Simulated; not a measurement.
# Br2Yb2O2, PBE: a self-consistent calculation at fixed positions

Program: an electronic-structure code (development build), plane waves with its own PAW datasets. The cell is disordered. It was generated, and needn't be a real material.

## Input

Lengths are in Å, energies in eV and positions fractional. Keys for the starting density, mixing and convergence are left out.

```yaml
crystal:
  lattice:
    - [5.379731, 0.314211, 0.06713]
    - [-1.016323, 5.617511, -0.698299]
    - [0.381494, -0.363045, 4.166092]
  atoms:
    - { symbol: Br, position: [0.181922, 0.484988, 0.359014] }
    - { symbol: Br, position: [0.724996, 0.266816, 0.345919] }
    - { symbol: Yb, position: [0.605331, 0.668778, 0.920812] }
    - { symbol: Yb, position: [0.078064, 0.098232, 0.754429] }
    - { symbol: O, position: [0.563335, 0.116673, 0.859927] }
    - { symbol: O, position: [0.105136, 0.666613, 0.885759] }
kpoints:
  mp_grid: { grid: [4, 3, 5], shift: [0.5, 0.5, 0.5] }
magnetization:
  spin_polarized: false
scf:
  occupations: { method: fermi_dirac, width: 0.0728 }
  lower_state_search: "off"
hamiltonian:
  pseudopotentials: { kind: paw }
  xc: pbe
basis:
  ecutwfc: 420
```

## Result

- Free energy: -34291.5353 eV per cell, -5715.2559 eV per atom (its zero depends on the PAW datasets)
- Energy extrapolated to zero smearing: -34291.4500 eV per cell
- Valence electrons: 74
- k-points at the start of the run: 30
- Spin: not polarised

Electrons near each atom are the smooth valence density's integral over a sphere (radii in Å: Br 1.40, Yb 1.40, O 0.95). The spheres may overlap, only waves up to 11 Å⁻¹ are summed, and the values aren't ionic charges.

| Atom | Electrons |
|---|---|
| Br 1 | 6.18 |
| Br 2 | 6.17 |
| Yb 3 | 21.88 |
| Yb 4 | 21.90 |
| O 5 | 5.46 |
| O 6 | 5.48 |

Long-wave Fourier components of the smooth valence density, as the integral over the cell of the density times exp(-iG·r), in electrons:

| h k l | d, Å | Re | Im |
|---|---|---|---|
| 0 1 0 | 5.580 | 2.20 | 1.30 |
| 1 0 0 | 5.335 | 2.56 | 2.03 |
| 0 0 1 | 4.084 | 19.4 | 28.7 |
| 1 -1 0 | 4.070 | 20.9 | 9.04 |
| 0 1 -1 | 3.689 | -3.41 | 2.08 |
| 1 1 0 | 3.673 | 5.88 | -21.2 |
| 1 0 1 | 3.365 | -8.27 | 15.4 |
| 1 -1 1 | 3.245 | 9.45 | 23.7 |
| 1 0 -1 | 3.134 | -15.4 | 0.85 |
| 0 1 1 | 3.006 | -4.45 | 28.6 |
| 1 1 -1 | 2.860 | -21.3 | -13.9 |
| 0 2 0 | 2.790 | -4.74 | -35.2 |
| 2 0 0 | 2.668 | 12.6 | -36.6 |
| 1 -1 -1 | 2.620 | 10.5 | -16.2 |

This state isn't known to be the ground state.
